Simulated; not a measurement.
# H4Tm2, r2SCAN: a self-consistent calculation at fixed positions

Program: an electronic-structure code (development build), plane waves with its own PAW datasets. The cell is a known structure type with other elements put in, at an estimated volume. It was generated, and needn't be a real material. It carries a charge of -2 e.

## Input

Lengths are in Å, energies in eV and positions fractional. Keys for the starting density, mixing and convergence are left out.

```yaml
crystal:
  lattice:
    - [0.0, 0.0, 4.77671154]
    - [-3.57441624, 3.57441624, 0.0]
    - [1.78720812, 1.78720812, -2.38835577]
  atoms:
    - { symbol: H, position: [0.0, 0.75, 0.5] }
    - { symbol: H, position: [0.5, 0.25, 0.5] }
    - { symbol: H, position: [0.0, 0.25, 0.5] }
    - { symbol: H, position: [0.5, 0.75, 0.5] }
    - { symbol: Tm, position: [0.0, 0.0, 0.0], spin: 2.0 }
    - { symbol: Tm, position: [0.5, 0.5, 0.0], spin: -2.0 }
kpoints:
  mp_grid: { grid: [5, 4, 7], shift: [0.0, 0.0, 0.0] }
magnetization:
  spin_polarized: true
scf:
  occupations: { method: fermi_dirac, width: 0.0738 }
hamiltonian:
  pseudopotentials: { kind: paw }
  xc: r2scan
total_charge: -2
basis:
  ecutwfc: 500
```

## Result

- Free energy: -25886.8725 eV per cell, -4314.4787 eV per atom (its zero depends on the PAW datasets)
- Energy extrapolated to zero smearing: -25886.8381 eV per cell
- Valence electrons: 52
- k-points at the start of the run: 71 (the crystal's symmetry wasn't imposed)
- Spin: collinear
- Total spin moment of the cell: about 0.0 μB

Electrons near each atom are the smooth valence density's integral over a sphere (radii in Å: H 0.66, Tm 1.40). The spheres may overlap, only waves up to 11 Å⁻¹ are summed, and the values aren't ionic charges. The spin moments are the program's own, from other spheres that don't overlap.

| Atom | Electrons | Spin moment, μB |
|---|---|---|
| H 1 | 0.76 | 0.00 |
| H 2 | 0.76 | 0.00 |
| H 3 | 0.76 | 0.00 |
| H 4 | 0.76 | 0.00 |
| Tm 5 | 21.40 | 1.27 |
| Tm 6 | 21.40 | -1.27 |

Long-wave Fourier components of the smooth valence density, as the integral over the cell of the density times exp(-iG·r), in electrons:

| h k l | d, Å | Re | Im |
|---|---|---|---|
| 1 1 0 | 2.862 | 30.6 | 0.00 |
| 1 1 -1 | 2.862 | 30.6 | 0.00 |
| 1 -1 0 | 2.862 | 30.6 | 0.00 |
| 1 -1 -1 | 2.862 | 30.6 | 0.00 |
| 0 0 1 | 2.527 | 25.8 | 0.00 |
| 0 2 0 | 2.527 | 25.8 | 0.00 |
| 2 0 -1 | 2.388 | 24.8 | 0.00 |
| 0 2 1 | 1.787 | 22.4 | 0.00 |
| 0 2 -1 | 1.787 | 22.4 | 0.00 |
| 2 0 0 | 1.736 | 21.6 | 0.00 |
| 2 0 -2 | 1.736 | 21.6 | 0.00 |
| 2 2 -1 | 1.736 | 21.6 | 0.00 |
| 2 -2 -1 | 1.736 | 21.6 | 0.00 |
| 1 1 1 | 1.516 | 16.6 | 0.00 |

This state isn't known to be the ground state. An open f shell has many self-consistent states, and a run often ends in a higher one.
